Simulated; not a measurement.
# Au4P6, PBE: a self-consistent calculation at fixed positions

Program: an electronic-structure code (development build), plane waves with its own PAW datasets. The cell is a slab in vacuum. It was generated, and needn't be a real material.

## Input

Lengths are in Å, energies in eV and positions fractional. Keys for the starting density, mixing and convergence are left out.

```yaml
crystal:
  lattice:
    - [5.964031, 0.0, 0.0]
    - [1.577088, -4.429297, 0.0]
    - [0.0, 0.0, 20.429573]
  atoms:
    - { symbol: Au, position: [0.137164, 0.999633, 0.058068] }
    - { symbol: Au, position: [0.069266, 0.044631, 0.228716] }
    - { symbol: Au, position: [0.891198, 0.475302, 0.298713] }
    - { symbol: Au, position: [0.355223, 0.464835, 0.319257] }
    - { symbol: P, position: [0.864511, 0.502428, 0.133473] }
    - { symbol: P, position: [0.447937, 0.506646, 0.14043] }
    - { symbol: P, position: [0.779614, 0.862108, 0.233173] }
    - { symbol: P, position: [0.436506, 0.178197, 0.217594] }
    - { symbol: P, position: [0.50572, 0.161533, 0.040696] }
    - { symbol: P, position: [0.845575, 0.790823, 0.054468] }
kpoints:
  mp_grid: { grid: [3, 4, 1], shift: [0.5, 0.0, 0.0] }
magnetization:
  spin_polarized: false
scf:
  occupations: { method: fermi_dirac }
  lower_state_search: "off"
hamiltonian:
  pseudopotentials: { kind: paw }
  xc: pbe
basis:
  ecutwfc: 420
```

## Result

- Free energy: -57127.2374 eV per cell, -5712.7237 eV per atom (its zero depends on the PAW datasets)
- Energy extrapolated to zero smearing: -57127.2037 eV per cell
- Valence electrons: 106
- k-points at the start of the run: 7
- Spin: not polarised

Electrons near each atom are the smooth valence density's integral over a sphere (radii in Å: Au 1.40, P 1.39). The spheres may overlap, only waves up to 11 Å⁻¹ are summed, and the values aren't ionic charges.

| Atom | Electrons |
|---|---|
| Au 1 | 17.87 |
| Au 2 | 18.15 |
| Au 3 | 18.07 |
| Au 4 | 17.73 |
| P 5 | 4.53 |
| P 6 | 4.36 |
| P 7 | 5.33 |
| P 8 | 4.86 |
| P 9 | 4.35 |
| P 10 | 4.95 |

Long-wave Fourier components of the smooth valence density, as the integral over the cell of the density times exp(-iG·r), in electrons:

| h k l | d, Å | Re | Im |
|---|---|---|---|
| 0 0 1 | 20.430 | 23.7 | -80.1 |
| 0 0 2 | 10.215 | -32.9 | -9.43 |
| 0 0 3 | 6.810 | 26.0 | 12.1 |
| 1 0 0 | 5.619 | 22.7 | -14.9 |
| 1 0 1 | 5.417 | 0.81 | -23.5 |
| 1 0 -1 | 5.417 | 18.2 | 11.6 |
| 0 0 4 | 5.107 | 19.6 | -38.7 |
| 1 0 2 | 4.923 | -11.1 | -11.0 |
| 1 0 -2 | 4.923 | -6.20 | 6.08 |
| 0 1 0 | 4.429 | -0.42 | -9.53 |
| 1 0 3 | 4.334 | -5.19 | 1.02 |
| 1 0 -3 | 4.334 | 6.13 | -13.9 |
| 0 1 1 | 4.329 | 16.0 | 9.93 |
| 0 1 -1 | 4.329 | 34.1 | -6.69 |

This state isn't known to be the ground state.
